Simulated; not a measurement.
# UNaO4, r2SCAN with spin-orbit coupling: a self-consistent calculation at fixed positions

Program: an electronic-structure code (development build), plane waves with its own PAW datasets. The cell matches entry 9001846 of the Crystallography Open Database, at 1.000 times its volume per atom.

## Input

Lengths are in Å, energies in eV and positions fractional. Keys for the starting density, mixing and convergence are left out.

```yaml
crystal:
  lattice:
    - [1.977, 1.14142, 5.88667]
    - [-1.977, 1.14142, 5.88667]
    - [0.0, -2.28284, 5.88667]
  atoms:
    - { symbol: U, position: [0.0, 0.0, 0.0], spin: 2, spin_axis: [0.0, -0.36156, 0.93235] }
    - { symbol: Na, position: [0.5, 0.5, 0.5] }
    - { symbol: O, position: [0.1069, 0.1069, 0.1069] }
    - { symbol: O, position: [0.8931, 0.8931, 0.8931] }
    - { symbol: O, position: [0.3488, 0.3488, 0.3488] }
    - { symbol: O, position: [0.6512, 0.6512, 0.6512] }
kpoints:
  mp_grid: { grid: [5, 5, 5], shift: [0.5, 0.5, 0.5] }
magnetization:
  noncollinear: true
  spin_orbit: true
scf:
  occupations: { method: cold, width: 0.0256 }
hamiltonian:
  pseudopotentials: { kind: paw_fr }
  xc: r2scan
basis:
  ecutwfc: 500
```

## Result

- Free energy: -17837.7321 eV per cell, -2972.9553 eV per atom (its zero depends on the PAW datasets)
- Energy extrapolated to zero smearing: -17837.7321 eV per cell
- Valence electrons: 47
- k-points at the start of the run: 39
- Spin: spinor wavefunctions
- Total spin moment of the cell: about (0.0, 0.0, 0.0) μB

Electrons near each atom are the smooth valence density's integral over a sphere (radii in Å: U 1.40, Na 1.40, O 0.95). The spheres may overlap, only waves up to 11 Å⁻¹ are summed, and the values aren't ionic charges. The spin moments are the program's own, under a smooth weight round each atom that overlaps its neighbours', so an atom can show some of a neighbour's spin and they needn't add up to the total.

| Atom | Electrons | Spin moment (x, y, z), μB |
|---|---|---|
| U 1 | 11.60 | 0.00, 0.00, -0.01 |
| Na 2 | 8.26 | 0.00, 0.00, 0.00 |
| O 3 | 5.76 | 0.00, 0.00, 0.00 |
| O 4 | 5.76 | 0.00, 0.00, 0.00 |
| O 5 | 5.67 | 0.00, -0.01, 0.02 |
| O 6 | 5.67 | 0.00, -0.01, 0.02 |

Long-wave Fourier components of the smooth valence density, as the integral over the cell of the density times exp(-iG·r), in electrons:

| h k l | d, Å | Re | Im |
|---|---|---|---|
| 1 1 1 | 5.887 | 8.30 | 0.00 |
| 0 1 0 | 3.362 | 1.34 | 0.00 |
| 1 0 0 | 3.362 | 1.34 | 0.00 |
| 0 0 1 | 3.362 | 1.34 | 0.00 |
| 0 1 1 | 3.193 | 11.8 | 0.00 |
| 1 0 1 | 3.193 | 11.8 | 0.00 |
| 1 1 0 | 3.193 | 11.8 | 0.00 |
| 2 2 2 | 2.943 | 13.4 | 0.00 |
| 1 2 1 | 2.706 | -3.28 | 0.00 |
| 2 1 1 | 2.706 | -3.28 | 0.00 |
| 1 1 2 | 2.706 | -3.28 | 0.00 |
| 1 2 2 | 2.458 | -10.3 | 0.00 |
| 2 1 2 | 2.458 | -10.3 | 0.00 |
| 2 2 1 | 2.458 | -10.3 | 0.00 |

This state isn't known to be the ground state. An open f shell has many self-consistent states, and a run often ends in a higher one.
